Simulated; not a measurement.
# Cu2Bi2Ba2, PBE: a self-consistent calculation at fixed positions

Program: an electronic-structure code (development build), plane waves with its own PAW datasets. The cell is strained, with displaced atoms. It was generated, and needn't be a real material.

## Input

Lengths are in Å, energies in eV and positions fractional. Keys for the starting density, mixing and convergence are left out.

```yaml
crystal:
  lattice:
    - [4.709102, 0.008504, 0.013702]
    - [-2.347186, 4.036139, 0.00784]
    - [0.027364, 0.033877, 9.264524]
  atoms:
    - { symbol: Cu, position: [0.328079, 0.602938, 0.745694] }
    - { symbol: Cu, position: [0.621419, 0.322651, 0.198428] }
    - { symbol: Bi, position: [0.37459, 0.731273, 0.265924] }
    - { symbol: Bi, position: [0.707823, 0.361915, 0.72145] }
    - { symbol: Ba, position: [0.047804, 0.981184, 0.000867] }
    - { symbol: Ba, position: [0.022734, 0.929956, 0.515882] }
kpoints:
  mp_grid: { grid: [5, 5, 2], shift: [0.5, 0.5, 0.5] }
magnetization:
  spin_polarized: false
scf:
  occupations: { method: fermi_dirac, width: 0.0337 }
  lower_state_search: "off"
hamiltonian:
  pseudopotentials: { kind: paw }
  xc: pbe
basis:
  ecutwfc: 420
```

## Result

- Free energy: -49944.3696 eV per cell, -8324.0616 eV per atom (its zero depends on the PAW datasets)
- Energy extrapolated to zero smearing: -49944.3674 eV per cell
- Valence electrons: 88
- k-points at the start of the run: 25
- Spin: not polarised

Electrons near each atom are the smooth valence density's integral over a sphere (radii in Å: Cu 1.40, Bi 1.40, Ba 1.40). The spheres may overlap, only waves up to 11 Å⁻¹ are summed, and the values aren't ionic charges.

| Atom | Electrons |
|---|---|
| Cu 1 | 18.48 |
| Cu 2 | 18.46 |
| Bi 3 | 13.04 |
| Bi 4 | 13.13 |
| Ba 5 | 7.39 |
| Ba 6 | 7.45 |

Long-wave Fourier components of the smooth valence density, as the integral over the cell of the density times exp(-iG·r), in electrons:

| h k l | d, Å | Re | Im |
|---|---|---|---|
| 0 0 1 | 9.264 | 1.52 | 1.60 |
| 0 0 2 | 4.632 | -39.9 | -14.1 |
| 1 0 0 | 4.075 | -19.2 | -2.76 |
| 1 -1 0 | 4.062 | -10.5 | -4.96 |
| 0 1 0 | 4.040 | -18.0 | 0.47 |
| 1 0 1 | 3.742 | 5.79 | 10.3 |
| 1 -1 1 | 3.722 | -13.7 | -0.89 |
| 1 -1 -1 | 3.718 | 14.8 | -6.91 |
| 1 0 -1 | 3.718 | -10.7 | -6.00 |
| 0 1 1 | 3.713 | -6.51 | -16.6 |
| 0 1 -1 | 3.694 | 6.15 | 4.72 |
| 0 0 3 | 3.088 | -4.34 | -4.62 |
| 1 0 2 | 3.073 | 39.1 | 7.32 |
| 1 -1 2 | 3.056 | 9.46 | -3.83 |

This state isn't known to be the ground state.
